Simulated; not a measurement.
# PrO6C3H3, PBE: a self-consistent calculation at fixed positions

Program: an electronic-structure code (development build), plane waves with its own PAW datasets. The cell matches entry 7004548 of the Crystallography Open Database, at 1.028 times its volume per atom.

## Input

Lengths are in Å, energies in eV and positions fractional. Keys for the starting density, mixing and convergence are left out.

```yaml
crystal:
  lattice:
    - [5.366043, 3.09809, 1.372695]
    - [-5.366043, 3.09809, 1.372695]
    - [0.0, -6.196169, 1.372695]
  atoms:
    - { symbol: Pr, position: [0.4832, 0.4833, 0.4832] }
    - { symbol: O, position: [0.3673, 0.3673, 0.7706] }
    - { symbol: O, position: [0.7706, 0.3673, 0.3673] }
    - { symbol: O, position: [0.3673, 0.7706, 0.3673] }
    - { symbol: O, position: [0.0705, 0.0705, 0.8155] }
    - { symbol: O, position: [0.8155, 0.0705, 0.0705] }
    - { symbol: O, position: [0.0705, 0.8155, 0.0705] }
    - { symbol: C, position: [0.097, 0.0969, 0.6381] }
    - { symbol: C, position: [0.6381, 0.097, 0.0969] }
    - { symbol: C, position: [0.0969, 0.6381, 0.097] }
    - { symbol: H, position: [0.869762, 0.869892, 0.352043] }
    - { symbol: H, position: [0.352043, 0.869763, 0.869892] }
    - { symbol: H, position: [0.869892, 0.352043, 0.869763] }
kpoints:
  mp_grid: { grid: [5, 5, 5], shift: [0.5, 0.5, 0.5] }
magnetization:
  spin_polarized: false
scf:
  occupations: { method: fermi_dirac }
  lower_state_search: "off"
hamiltonian:
  pseudopotentials: { kind: paw }
  xc: pbe
basis:
  ecutwfc: 420
```

## Result

- Free energy: -11142.5309 eV per cell, -857.1178 eV per atom (its zero depends on the PAW datasets)
- Energy extrapolated to zero smearing: -11142.2663 eV per cell
- Valence electrons: 64
- k-points at the start of the run: 63
- Spin: not polarised

Electrons near each atom are the smooth valence density's integral over a sphere (radii in Å: Pr 1.40, O 0.95, C 1.06, H 0.66). The spheres may overlap, only waves up to 11 Å⁻¹ are summed, and the values aren't ionic charges.

| Atom | Electrons |
|---|---|
| Pr 1 | 10.24 |
| O 2 | 5.95 |
| O 3 | 5.95 |
| O 4 | 5.95 |
| O 5 | 5.95 |
| O 6 | 5.95 |
| O 7 | 5.95 |
| C 8 | 5.53 |
| C 9 | 5.53 |
| C 10 | 5.53 |
| H 11 | 0.90 |
| H 12 | 0.90 |
| H 13 | 0.90 |

Long-wave Fourier components of the smooth valence density, as its integral over the cell times exp(-iG·r), in electrons:

| h k l | d, Å | Re | Im |
|---|---|---|---|
| 1 -1 0 | 5.366 | 7.30 | 0.00 |
| 0 1 -1 | 5.366 | 7.30 | -0.01 |
| 1 0 -1 | 5.366 | 7.30 | 0.00 |
| 0 1 0 | 3.765 | 0.87 | -3.38 |
| 1 0 0 | 3.765 | 0.87 | -3.39 |
| 0 0 1 | 3.765 | 0.87 | -3.39 |
| 1 -2 1 | 3.098 | -7.95 | 1.68 |
| 2 -1 -1 | 3.098 | -7.95 | -1.67 |
| 1 1 -2 | 3.098 | -7.95 | 1.67 |
| 1 1 -1 | 3.082 | -4.85 | 16.1 |
| 1 -1 1 | 3.082 | -4.85 | 16.1 |
| 1 -1 -1 | 3.082 | -4.85 | -16.1 |
| 2 -2 0 | 2.683 | 14.5 | 0.01 |
| 0 2 -2 | 2.683 | 14.5 | -0.01 |

This state isn't known to be the ground state.
